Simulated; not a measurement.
# Be3F6, Hartree-Fock: a self-consistent calculation at fixed positions

Program: an electronic-structure code (development build), plane waves with its own PAW datasets. The cell is strained, with displaced atoms. It was generated, and needn't be a real material.

## Input

Lengths are in Å, energies in eV and positions fractional. Keys for the starting density, mixing and convergence are left out.

```yaml
crystal:
  lattice:
    - [4.687978, -0.039301, 0.044842]
    - [-2.378024, 4.113881, 0.01014]
    - [0.049595, 0.041584, 5.317154]
  atoms:
    - { symbol: Be, position: [0.450346, 0.967493, 0.329186] }
    - { symbol: Be, position: [0.995334, 0.423382, 0.645583] }
    - { symbol: Be, position: [0.520728, 0.523014, 0.010087] }
    - { symbol: F, position: [0.41319, 0.271303, 0.201105] }
    - { symbol: F, position: [0.714381, 0.124114, 0.566822] }
    - { symbol: F, position: [0.831514, 0.55302, 0.886661] }
    - { symbol: F, position: [0.25875, 0.422485, 0.785846] }
    - { symbol: F, position: [0.152764, 0.734234, 0.465147] }
    - { symbol: F, position: [0.572701, 0.84002, 0.126304] }
kpoints:
  mp_grid: { grid: [3, 3, 2], shift: [0, 0, 0] }
magnetization:
  spin_polarized: false
scf:
  occupations: { method: fermi_dirac, width: 0.0408 }
hamiltonian:
  pseudopotentials: { kind: paw }
  xc: hf
basis:
  ecutwfc: 420
```

## Result

The hybrid ran on the mesh above. Its free energy and density were then corrected to a 5×5×4 mesh, by adding the change that a PBE run showed between the two meshes.

- Free energy: -5083.5496 eV per cell, -564.8388 eV per atom (its zero depends on the PAW datasets)
- Valence electrons: 48
- k-points at the start of the run: 10
- Spin: not polarised

Electrons near each atom are the smooth valence density's integral over a sphere (radii in Å: Be 1.31, F 0.96). The spheres may overlap, only waves up to 11 Å⁻¹ are summed, and the values aren't ionic charges.

| Atom | Electrons |
|---|---|
| Be 1 | 5.65 |
| Be 2 | 6.08 |
| Be 3 | 6.29 |
| F 4 | 6.94 |
| F 5 | 6.94 |
| F 6 | 6.91 |
| F 7 | 6.94 |
| F 8 | 6.95 |
| F 9 | 6.95 |

Long-wave Fourier components of the smooth valence density, as its integral over the cell times exp(-iG·r), in electrons:

| h k l | d, Å | Re | Im |
|---|---|---|---|
| 0 0 1 | 5.316 | 0.61 | 0.94 |
| 1 -1 0 | 4.098 | -6.00 | 1.05 |
| 0 1 0 | 4.093 | -5.80 | -0.05 |
| 1 0 0 | 4.038 | -6.68 | -0.38 |
| 0 1 1 | 3.269 | -4.41 | -8.23 |
| 1 -1 1 | 3.259 | 7.52 | -2.40 |
| 1 0 1 | 3.254 | -7.85 | 12.6 |
| 1 -1 -1 | 3.232 | 14.2 | 0.89 |
| 0 1 -1 | 3.219 | -9.57 | 9.64 |
| 1 0 -1 | 3.179 | -3.44 | -6.43 |
| 0 0 2 | 2.658 | -0.04 | -2.54 |
| 1 -2 0 | 2.376 | -4.63 | 12.0 |
| 2 -1 0 | 2.343 | -4.48 | -10.7 |
| 1 1 0 | 2.341 | -5.36 | 9.90 |

This state isn't known to be the ground state.
